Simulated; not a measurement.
# TmS2Na, r2SCAN with spin-orbit coupling: a self-consistent calculation at fixed positions

Program: an electronic-structure code (development build), plane waves with its own PAW datasets. The cell matches entry 4030531 of the Crystallography Open Database, at 0.998 times its volume per atom.

## Input

Lengths are in Å, energies in eV and positions fractional. Keys for the starting density, mixing and convergence are left out.

```yaml
crystal:
  lattice:
    - [3.913574, 0.0, 0.0]
    - [-1.956787, 3.389256, 0.0]
    - [-1.956787, 1.129749, 6.585216]
  atoms:
    - { symbol: Tm, position: [0.0, 0.0, 0.0], spin: 2, spin_axis: [0.46728, 0.76762, -0.43865] }
    - { symbol: S, position: [0.25731, 0.74269, 0.77193] }
    - { symbol: S, position: [0.74269, 0.25731, 0.22807] }
    - { symbol: Na, position: [0.5, 0.5, 0.5] }
kpoints:
  mp_grid: { grid: [5, 5, 3], shift: [0.0, 0.0, 0.0] }
magnetization:
  noncollinear: true
  spin_orbit: true
scf:
  occupations: { method: fermi_dirac }
hamiltonian:
  pseudopotentials: { kind: paw_fr }
  xc: r2scan
basis:
  ecutwfc: 500
```

## Result

- Free energy: -16207.7752 eV per cell, -4051.9438 eV per atom (its zero depends on the PAW datasets)
- Energy extrapolated to zero smearing: -16207.7676 eV per cell
- Valence electrons: 44
- k-points at the start of the run: 38
- Spin: spinor wavefunctions
- Total spin moment of the cell: about (0.9, 1.5, -0.8) μB

Electrons near each atom are the smooth valence density's integral over a sphere (radii in Å: Tm 1.40, S 1.32, Na 1.40). The spheres may overlap, only waves up to 11 Å⁻¹ are summed, and the values aren't ionic charges. The spin moments are the program's own, under a smooth weight round each atom that overlaps its neighbours', so an atom can show some of a neighbour's spin and they needn't add up to the total.

| Atom | Electrons | Spin moment (x, y, z), μB |
|---|---|---|
| Tm 1 | 20.69 | 0.83, 1.37, -0.78 |
| S 2 | 5.44 | 0.01, 0.02, -0.01 |
| S 3 | 5.44 | 0.01, 0.02, -0.01 |
| Na 4 | 8.24 | 0.00, 0.00, 0.00 |

Long-wave Fourier components of the smooth valence density, as its integral over the cell times exp(-iG·r), in electrons:

| h k l | d, Å | Re | Im |
|---|---|---|---|
| 0 0 1 | 6.585 | 13.9 | 0.00 |
| 0 1 0 | 3.341 | 9.26 | 0.00 |
| 1 0 0 | 3.341 | 9.27 | 0.00 |
| 1 -1 -1 | 3.341 | 9.26 | 0.00 |
| 0 0 2 | 3.293 | 17.3 | 0.00 |
| 0 1 1 | 3.206 | 17.0 | 0.00 |
| 1 0 -1 | 3.206 | 17.0 | 0.00 |
| 1 -1 0 | 3.206 | 17.0 | 0.00 |
| 0 1 -1 | 2.795 | 26.1 | 0.00 |
| 1 0 1 | 2.795 | 26.0 | 0.00 |
| 1 -1 -2 | 2.795 | 26.0 | 0.00 |
| 1 0 -2 | 2.572 | 6.99 | 0.00 |
| 1 -1 1 | 2.572 | 7.00 | 0.00 |
| 0 1 2 | 2.572 | 6.99 | 0.00 |

A later search on this cell and these settings reached a state 1.2 meV per atom lower, so the state above isn't the ground state. An open f shell has many self-consistent states, and a run often ends in a higher one.
